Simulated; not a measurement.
# Ga3Ta, a composed functional: a self-consistent calculation at fixed positions

Program: an electronic-structure code (development build), plane waves with its own PAW datasets. The cell is a known structure type with other elements put in, at an estimated volume. It was generated, and needn't be a real material.

## Input

Lengths are in Å, energies in eV and positions fractional. Keys for the starting density, mixing and convergence are left out.

```yaml
crystal:
  lattice:
    - [0.0, 3.799625, 0.0]
    - [3.799625, 0.0, 0.0]
    - [1.899813, 1.899813, -4.360052]
  atoms:
    - { symbol: Ga, position: [0.5, 0.5, 0.0] }
    - { symbol: Ga, position: [0.75, 0.25, 0.5] }
    - { symbol: Ga, position: [0.25, 0.75, 0.5] }
    - { symbol: Ta, position: [0.0, 0.0, 0.0] }
kpoints:
  mp_grid: { grid: [5, 5, 4], shift: [0.0, 0.0, 0.5] }
magnetization:
  spin_polarized: false
scf:
  occupations: { method: fermi_dirac }
  lower_state_search: "off"
hamiltonian:
  pseudopotentials: { kind: paw }
  xc:
    exchange: { pbe: { weight: 1.0, kappa: 0.552, mu: 0.2073 } }
    correlation: pbe
basis:
  ecutwfc: 420
```

## Result

- Free energy: -21225.7151 eV per cell, -5306.4288 eV per atom (its zero depends on the PAW datasets)
- Energy extrapolated to zero smearing: -21225.6969 eV per cell
- Valence electrons: 52
- k-points at the start of the run: 30
- Spin: not polarised

Electrons near each atom are the smooth valence density's integral over a sphere (radii in Å: Ga 1.40, Ta 1.40). The spheres may overlap, only waves up to 11 Å⁻¹ are summed, and the values aren't ionic charges.

| Atom | Electrons |
|---|---|
| Ga 1 | 12.31 |
| Ga 2 | 12.25 |
| Ga 3 | 12.25 |
| Ta 4 | 11.28 |

Long-wave Fourier components of the smooth valence density, as its integral over the cell times exp(-iG·r), in electrons:

| h k l | d, Å | Re | Im |
|---|---|---|---|
| 0 0 1 | 4.360 | -1.54 | 0.00 |
| 0 1 0 | 3.483 | -2.07 | 0.00 |
| 0 1 1 | 3.483 | -2.07 | 0.00 |
| 1 0 0 | 3.483 | -2.07 | 0.00 |
| 1 0 1 | 3.483 | -2.07 | 0.00 |
| 1 1 1 | 2.687 | -2.84 | 0.00 |
| 1 -1 0 | 2.687 | -2.84 | 0.00 |
| 0 1 2 | 2.309 | -3.33 | 0.00 |
| 0 1 -1 | 2.309 | -3.32 | 0.00 |
| 1 0 2 | 2.309 | -3.33 | 0.00 |
| 1 0 -1 | 2.309 | -3.32 | 0.00 |
| 1 1 0 | 2.287 | 27.3 | 0.00 |
| 1 1 2 | 2.287 | 27.3 | 0.00 |
| 1 -1 1 | 2.287 | 27.3 | 0.00 |

This state isn't known to be the ground state.
